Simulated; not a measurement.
# SmOPd3, a composed functional: a self-consistent calculation at fixed positions

Program: an electronic-structure code (development build), plane waves with its own PAW datasets. The cell is a known structure type with other elements put in, at an estimated volume. It was generated, and needn't be a real material.

## Input

Lengths are in Å, energies in eV and positions fractional. Keys for the starting density, mixing and convergence are left out.

```yaml
crystal:
  lattice:
    - [4.175466, 0.0, 0.0]
    - [0.0, 4.175466, 0.0]
    - [0.0, 0.0, 4.175466]
  atoms:
    - { symbol: Sm, position: [0.0, 0.0, 0.0] }
    - { symbol: O, position: [0.5, 0.5, 0.5] }
    - { symbol: Pd, position: [0.0, 0.5, 0.5] }
    - { symbol: Pd, position: [0.5, 0.0, 0.5] }
    - { symbol: Pd, position: [0.5, 0.5, 0.0] }
kpoints:
  mp_grid: { grid: [4, 4, 4], shift: [0.0, 0.0, 0.0] }
magnetization:
  spin_polarized: false
scf:
  occupations: { method: cold, width: 0.1997 }
  lower_state_search: "off"
hamiltonian:
  pseudopotentials: { kind: paw }
  xc: { exchange: { slater: 0.51, b88: 0.49 }, correlation: pbe }
basis:
  ecutwfc: 420
```

## Result

- Free energy: -29344.0017 eV per cell, -5868.8003 eV per atom (its zero depends on the PAW datasets)
- Energy extrapolated to zero smearing: -29343.8892 eV per cell
- Valence electrons: 76
- k-points at the start of the run: 10
- Spin: not polarised

Electrons near each atom are the smooth valence density's integral over a sphere (radii in Å: Sm 1.40, O 0.95, Pd 1.40). The spheres may overlap, only waves up to 11 Å⁻¹ are summed, and the values aren't ionic charges.

| Atom | Electrons |
|---|---|
| Sm 1 | 13.85 |
| O 2 | 5.70 |
| Pd 3 | 17.53 |
| Pd 4 | 17.53 |
| Pd 5 | 17.53 |

Long-wave Fourier components of the smooth valence density, as its integral over the cell times exp(-iG·r), in electrons:

| h k l | d, Å | Re | Im |
|---|---|---|---|
| 0 0 1 | 4.176 | -7.94 | 0.00 |
| 0 1 0 | 4.176 | -7.94 | 0.00 |
| 1 0 0 | 4.176 | -7.94 | 0.00 |
| 0 1 1 | 2.953 | 1.20 | 0.00 |
| 0 1 -1 | 2.953 | 1.20 | 0.00 |
| 1 0 1 | 2.953 | 1.20 | 0.00 |
| 1 0 -1 | 2.953 | 1.20 | 0.00 |
| 1 1 0 | 2.953 | 1.20 | 0.00 |
| 1 -1 0 | 2.953 | 1.20 | 0.00 |
| 1 1 1 | 2.411 | 31.4 | 0.00 |
| 1 1 -1 | 2.411 | 31.4 | 0.00 |
| 1 -1 1 | 2.411 | 31.4 | 0.00 |
| 1 -1 -1 | 2.411 | 31.4 | 0.00 |
| 0 0 2 | 2.088 | 32.2 | 0.00 |

This state isn't known to be the ground state.
